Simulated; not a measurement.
# CrRh2Ag, r2SCAN: a self-consistent calculation at fixed positions

Program: an electronic-structure code (development build), plane waves with its own PAW datasets. The cell is a known structure type with other elements put in, at an estimated volume. It was generated, and needn't be a real material.

## Input

Lengths are in Å, energies in eV and positions fractional. Keys for the starting density, mixing and convergence are left out.

```yaml
crystal:
  lattice:
    - [3.241923, 0.0, 0.0]
    - [-1.620962, 2.807592, 0.0]
    - [0.0, -1.871725, 6.701061]
  atoms:
    - { symbol: Cr, position: [0.5, 0.0, 0.5] }
    - { symbol: Rh, position: [0.1119, 0.2238, 0.3357] }
    - { symbol: Rh, position: [0.8881, 0.7762, 0.6643] }
    - { symbol: Ag, position: [0.0, 0.0, 0.0] }
kpoints:
  mp_grid: { grid: [6, 7, 3], shift: [0.5, 0.5, 0.5] }
magnetization:
  spin_polarized: false
scf:
  occupations: { method: fermi_dirac }
  lower_state_search: "off"
hamiltonian:
  pseudopotentials: { kind: paw }
  xc: r2scan
basis:
  ecutwfc: 500
```

## Result

- Free energy: -23811.5848 eV per cell, -5952.8962 eV per atom (its zero depends on the PAW datasets)
- Energy extrapolated to zero smearing: -23811.5418 eV per cell
- Valence electrons: 67
- k-points at the start of the run: 63
- Spin: not polarised

Electrons near each atom are the smooth valence density's integral over a sphere (radii in Å: Cr 1.40, Rh 1.40, Ag 1.40). The spheres may overlap, only waves up to 11 Å⁻¹ are summed, and the values aren't ionic charges.

| Atom | Electrons |
|---|---|
| Cr 1 | 15.49 |
| Rh 2 | 17.05 |
| Rh 3 | 17.05 |
| Ag 4 | 18.47 |

Long-wave Fourier components of the smooth valence density, as its integral over the cell times exp(-iG·r), in electrons:

| h k l | d, Å | Re | Im |
|---|---|---|---|
| 0 0 1 | 6.701 | -11.2 | 0.00 |
| 0 0 2 | 3.350 | 12.7 | 0.00 |
| 0 1 -1 | 2.781 | 18.3 | 0.00 |
| 1 -1 0 | 2.781 | 18.3 | 0.00 |
| 1 0 0 | 2.781 | 18.2 | 0.00 |
| 1 0 -1 | 2.704 | 23.6 | 0.00 |
| 1 -1 1 | 2.704 | 23.6 | 0.00 |
| 0 1 0 | 2.704 | 23.6 | 0.00 |
| 1 -1 -1 | 2.451 | 1.97 | 0.00 |
| 0 1 -2 | 2.451 | 1.96 | 0.00 |
| 1 0 1 | 2.451 | 1.97 | 0.00 |
| 0 1 1 | 2.302 | -12.8 | 0.00 |
| 1 0 -2 | 2.302 | -12.8 | 0.00 |
| 1 -1 2 | 2.302 | -12.8 | 0.00 |

This state isn't known to be the ground state.
